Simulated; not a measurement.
# Ag2Cr4Se8, LDA: a self-consistent calculation at fixed positions

Program: an electronic-structure code (development build), plane waves with its own PAW datasets. The cell is a known structure type with other elements put in, then strained and with its atoms displaced. It was generated, and needn't be a real material.

## Input

Lengths are in Å, energies in eV and positions fractional. Keys for the starting density, mixing and convergence are left out.

```yaml
crystal:
  lattice:
    - [-0.061825, 5.454382, 5.272263]
    - [5.475538, 0.043405, 5.167033]
    - [5.446945, 5.320559, 0.071998]
  atoms:
    - { symbol: Ag, position: [0.000367, 0.006005, 0.996579] }
    - { symbol: Ag, position: [0.242916, 0.25315, 0.260358] }
    - { symbol: Cr, position: [0.619837, 0.628758, 0.624974] }
    - { symbol: Cr, position: [0.126701, 0.63379, 0.625042] }
    - { symbol: Cr, position: [0.626978, 0.630444, 0.12021] }
    - { symbol: Cr, position: [0.624737, 0.123011, 0.625513] }
    - { symbol: Se, position: [0.394068, 0.38731, 0.38821] }
    - { symbol: Se, position: [0.423362, 0.860117, 0.859922] }
    - { symbol: Se, position: [0.388005, 0.384432, 0.835118] }
    - { symbol: Se, position: [0.858188, 0.417628, 0.861345] }
    - { symbol: Se, position: [0.834671, 0.388712, 0.389167] }
    - { symbol: Se, position: [0.855149, 0.867966, 0.857787] }
    - { symbol: Se, position: [0.394492, 0.839761, 0.382086] }
    - { symbol: Se, position: [0.85924, 0.861666, 0.415635] }
kpoints:
  mp_grid: { grid: [3, 3, 3], shift: [0.0, 0.5, 0.5] }
magnetization:
  spin_polarized: false
scf:
  occupations: { method: fermi_dirac }
  lower_state_search: "off"
hamiltonian:
  pseudopotentials: { kind: paw }
  xc: lda
basis:
  ecutwfc: 420
```

## Result

- Free energy: -71274.9465 eV per cell, -5091.0676 eV per atom (its zero depends on the PAW datasets)
- Energy extrapolated to zero smearing: -71274.4757 eV per cell
- Valence electrons: 222
- k-points at the start of the run: 14
- Spin: not polarised

Electrons near each atom are the smooth valence density's integral over a sphere (radii in Å: Ag 1.40, Cr 1.40, Se 1.40). The spheres may overlap, only waves up to 11 Å⁻¹ are summed, and the values aren't ionic charges.

| Atom | Electrons |
|---|---|
| Ag 1 | 18.09 |
| Ag 2 | 18.11 |
| Cr 3 | 13.35 |
| Cr 4 | 13.28 |
| Cr 5 | 13.39 |
| Cr 6 | 13.42 |
| Se 7 | 15.06 |
| Se 8 | 15.09 |
| Se 9 | 15.04 |
| Se 10 | 15.05 |
| Se 11 | 15.06 |
| Se 12 | 15.09 |
| Se 13 | 15.07 |
| Se 14 | 15.06 |

Long-wave Fourier components of the smooth valence density, as its integral over the cell times exp(-iG·r), in electrons:

| h k l | d, Å | Re | Im |
|---|---|---|---|
| 1 0 0 | 6.286 | -12.3 | 12.8 |
| 1 1 1 | 6.193 | -11.4 | -11.0 |
| 0 1 0 | 6.118 | -9.17 | 10.6 |
| 0 0 1 | 6.077 | -11.7 | 11.5 |
| 0 1 1 | 5.492 | -0.83 | 1.27 |
| 1 0 1 | 5.363 | -0.89 | 0.40 |
| 1 1 0 | 5.181 | -1.48 | -1.15 |
| 1 -1 0 | 3.869 | 32.4 | 2.65 |
| 1 1 2 | 3.806 | 32.0 | -3.14 |
| 2 1 1 | 3.790 | 32.6 | 1.15 |
| 1 0 -1 | 3.780 | 31.9 | 1.63 |
| 1 2 1 | 3.758 | 31.2 | -1.98 |
| 0 1 -1 | 3.665 | 30.8 | -0.52 |
| 1 -1 -1 | 3.317 | 23.8 | 24.8 |

This state isn't known to be the ground state.
